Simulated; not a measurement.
# Hf2Br8, r2SCAN: a self-consistent calculation at fixed positions

Program: an electronic-structure code (development build), plane waves with its own PAW datasets. The cell is a known structure type with other elements put in, at an estimated volume, with no exact symmetry. It was generated, and needn't be a real material.

## Input

Lengths are in Å, energies in eV and positions fractional. Keys for the starting density, mixing and convergence are left out.

```yaml
crystal:
  lattice:
    - [6.65058303, 0.02619523, -0.05585326]
    - [0.03054201, 7.80207981, -0.02161931]
    - [-2.17886992, -0.02555324, 6.38097127]
  atoms:
    - { symbol: Hf, position: [0.470465, 0.341539, 0.238938] }
    - { symbol: Hf, position: [0.521511, 0.692306, 0.748531] }
    - { symbol: Br, position: [0.228599, 0.581641, 0.992004] }
    - { symbol: Br, position: [0.725651, 0.624453, 0.498638] }
    - { symbol: Br, position: [0.718494, 0.422785, 0.984068] }
    - { symbol: Br, position: [0.270746, 0.382106, 0.515935] }
    - { symbol: Br, position: [0.224851, 0.132141, 0.051795] }
    - { symbol: Br, position: [0.780865, 0.116554, 0.499944] }
    - { symbol: Br, position: [0.780915, 0.844193, 0.978647] }
    - { symbol: Br, position: [0.22894, 0.852573, 0.505683] }
kpoints:
  mp_grid: { grid: [3, 3, 3], shift: [0.5, 0.0, 0.5] }
magnetization:
  spin_polarized: false
scf:
  occupations: { method: gaussian, width: 0.0143 }
  lower_state_search: "off"
hamiltonian:
  pseudopotentials: { kind: paw }
  xc: r2scan
basis:
  ecutwfc: 500
```

## Result

- Free energy: -53823.2115 eV per cell, -5382.3212 eV per atom (its zero depends on the PAW datasets)
- Energy extrapolated to zero smearing: -53823.2115 eV per cell
- Valence electrons: 108
- k-points at the start of the run: 14
- Spin: not polarised

Electrons near each atom are the smooth valence density's integral over a sphere (radii in Å: Hf 1.40, Br 1.40). The spheres may overlap, only waves up to 11 Å⁻¹ are summed, and the values aren't ionic charges.

| Atom | Electrons |
|---|---|
| Hf 1 | 23.75 |
| Hf 2 | 24.07 |
| Br 3 | 6.12 |
| Br 4 | 6.15 |
| Br 5 | 6.14 |
| Br 6 | 6.11 |
| Br 7 | 6.19 |
| Br 8 | 6.04 |
| Br 9 | 6.32 |
| Br 10 | 6.16 |

Long-wave Fourier components of the smooth valence density, as its integral over the cell times exp(-iG·r), in electrons:

| h k l | d, Å | Re | Im |
|---|---|---|---|
| 0 1 0 | 7.802 | -25.3 | 3.91 |
| 0 0 1 | 6.362 | 0.82 | 0.62 |
| 1 0 0 | 6.276 | -43.6 | -1.31 |
| 1 0 -1 | 5.463 | 9.00 | 0.32 |
| 0 1 -1 | 4.944 | 36.5 | -3.92 |
| 0 1 1 | 4.918 | -42.9 | 0.94 |
| 1 1 0 | 4.904 | 13.9 | -0.06 |
| 1 -1 0 | 4.877 | 31.1 | 2.94 |
| 1 1 -1 | 4.495 | -41.4 | 3.88 |
| 1 -1 -1 | 4.455 | 37.7 | 1.45 |
| 0 2 0 | 3.901 | -20.9 | 4.22 |
| 1 0 1 | 3.873 | -8.11 | -0.59 |
| 1 1 1 | 3.469 | 31.6 | -0.86 |
| 1 -1 1 | 3.469 | -27.9 | -7.43 |

This state isn't known to be the ground state.
